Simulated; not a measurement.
# Ga2Pt2Mn2, PBE: a self-consistent calculation at fixed positions

Program: an electronic-structure code (development build), plane waves with its own PAW datasets. The cell is a slab in vacuum. It was generated, and needn't be a real material.

## Input

Lengths are in Å, energies in eV and positions fractional. Keys for the starting density, mixing and convergence are left out.

```yaml
crystal:
  lattice:
    - [4.379376, 0.0, 0.0]
    - [2.22241, 3.825223, 0.0]
    - [0.0, 0.0, 14.293854]
  atoms:
    - { symbol: Ga, position: [0.664143, 0.80121, 0.03137] }
    - { symbol: Ga, position: [0.421401, 0.308722, 0.253759] }
    - { symbol: Pt, position: [0.628523, 0.689992, 0.266992] }
    - { symbol: Pt, position: [0.298874, 0.352674, 0.041446] }
    - { symbol: Mn, position: [0.998587, 0.024374, 0.141925] }
    - { symbol: Mn, position: [0.002821, 0.979207, 0.341654] }
kpoints:
  mp_grid: { grid: [5, 5, 1], shift: [0.5, 0.0, 0.0] }
magnetization:
  spin_polarized: false
scf:
  occupations: { method: fermi_dirac }
  lower_state_search: "off"
hamiltonian:
  pseudopotentials: { kind: paw }
  xc: pbe
basis:
  ecutwfc: 420
```

## Result

- Free energy: -40404.0716 eV per cell, -6734.0119 eV per atom (its zero depends on the PAW datasets)
- Energy extrapolated to zero smearing: -40403.7911 eV per cell
- Valence electrons: 92
- k-points at the start of the run: 13
- Spin: not polarised

Electrons near each atom are the smooth valence density's integral over a sphere (radii in Å: Ga 1.40, Pt 1.40, Mn 1.40). The spheres may overlap, only waves up to 11 Å⁻¹ are summed, and the values aren't ionic charges.

| Atom | Electrons |
|---|---|
| Ga 1 | 12.38 |
| Ga 2 | 12.35 |
| Pt 3 | 17.02 |
| Pt 4 | 17.07 |
| Mn 5 | 14.06 |
| Mn 6 | 14.11 |

Long-wave Fourier components of the smooth valence density, as the integral over the cell of the density times exp(-iG·r), in electrons:

| h k l | d, Å | Re | Im |
|---|---|---|---|
| 0 0 1 | 14.294 | 28.6 | -61.0 |
| 0 0 2 | 7.147 | -11.4 | -9.61 |
| 0 0 3 | 4.765 | 26.1 | 0.80 |
| 0 1 0 | 3.825 | 10.1 | 1.51 |
| 1 1 0 | 3.815 | -0.95 | 6.27 |
| 1 0 0 | 3.787 | -3.68 | 0.78 |
| 0 1 1 | 3.695 | -1.00 | -12.6 |
| 0 1 -1 | 3.695 | -4.26 | 5.22 |
| 1 1 1 | 3.686 | -14.6 | -0.96 |
| 1 1 -1 | 3.686 | -15.5 | 15.4 |
| 1 0 1 | 3.660 | -3.56 | -3.14 |
| 1 0 -1 | 3.660 | -9.37 | -5.01 |
| 0 0 4 | 3.574 | 16.5 | -27.9 |
| 0 1 2 | 3.373 | -8.73 | -1.57 |

This state isn't known to be the ground state. Spin polarisation was switched off, and a magnetic state may lie much lower.
